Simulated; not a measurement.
# CrF2H, PBE: a self-consistent calculation at fixed positions

Program: an electronic-structure code (development build), plane waves with its own PAW datasets. The cell is a known structure type with other elements put in, at an estimated volume. It was generated, and needn't be a real material.

## Input

Lengths are in Å, energies in eV and positions fractional. Keys for the starting density, mixing and convergence are left out.

```yaml
crystal:
  lattice:
    - [3.168027, 0.0, 0.0]
    - [-1.584013, 2.743596, 0.0]
    - [0.0, -1.829061, 4.768841]
  atoms:
    - { symbol: Cr, position: [0.0, 0.0, 0.0] }
    - { symbol: F, position: [0.6, 0.2, 0.8] }
    - { symbol: F, position: [0.4091, 0.8182, 0.2273] }
    - { symbol: H, position: [0.4868, 0.9736, 0.4604] }
kpoints:
  mp_grid: { grid: [7, 7, 4], shift: [0.0, 0.0, 0.5] }
magnetization:
  spin_polarized: false
scf:
  occupations: { method: fermi_dirac, width: 0.0341 }
  lower_state_search: "off"
hamiltonian:
  pseudopotentials: { kind: paw }
  xc: pbe
basis:
  ecutwfc: 420
```

## Result

- Free energy: -5006.1566 eV per cell, -1251.5391 eV per atom (its zero depends on the PAW datasets)
- Energy extrapolated to zero smearing: -5006.1399 eV per cell
- Valence electrons: 29
- k-points at the start of the run: 56
- Spin: not polarised

Electrons near each atom are the smooth valence density's integral over a sphere (radii in Å: Cr 1.40, F 0.96, H 0.66). The spheres may overlap, only waves up to 11 Å⁻¹ are summed, and the values aren't ionic charges.

| Atom | Electrons |
|---|---|
| Cr 1 | 13.51 |
| F 2 | 6.74 |
| F 3 | 6.79 |
| H 4 | 0.68 |

Long-wave Fourier components of the smooth valence density, as its integral over the cell times exp(-iG·r), in electrons:

| h k l | d, Å | Re | Im |
|---|---|---|---|
| 0 0 1 | 4.769 | 13.8 | -0.35 |
| 0 1 -1 | 2.695 | 0.06 | -0.22 |
| 1 0 0 | 2.695 | 0.06 | 0.22 |
| 1 -1 0 | 2.695 | 0.06 | -0.22 |
| 1 0 -1 | 2.562 | 12.4 | 0.18 |
| 1 -1 1 | 2.562 | 12.4 | -0.18 |
| 0 1 0 | 2.562 | 12.4 | -0.18 |
| 0 0 2 | 2.384 | -0.01 | 1.62 |
| 0 1 -2 | 2.177 | 1.36 | -0.82 |
| 1 0 1 | 2.177 | 1.36 | 0.82 |
| 1 -1 -1 | 2.177 | 1.36 | -0.82 |
| 0 1 1 | 1.980 | 14.0 | -1.24 |
| 1 0 -2 | 1.980 | 14.0 | 1.24 |
| 1 -1 2 | 1.980 | 14.0 | -1.24 |

This state isn't known to be the ground state.
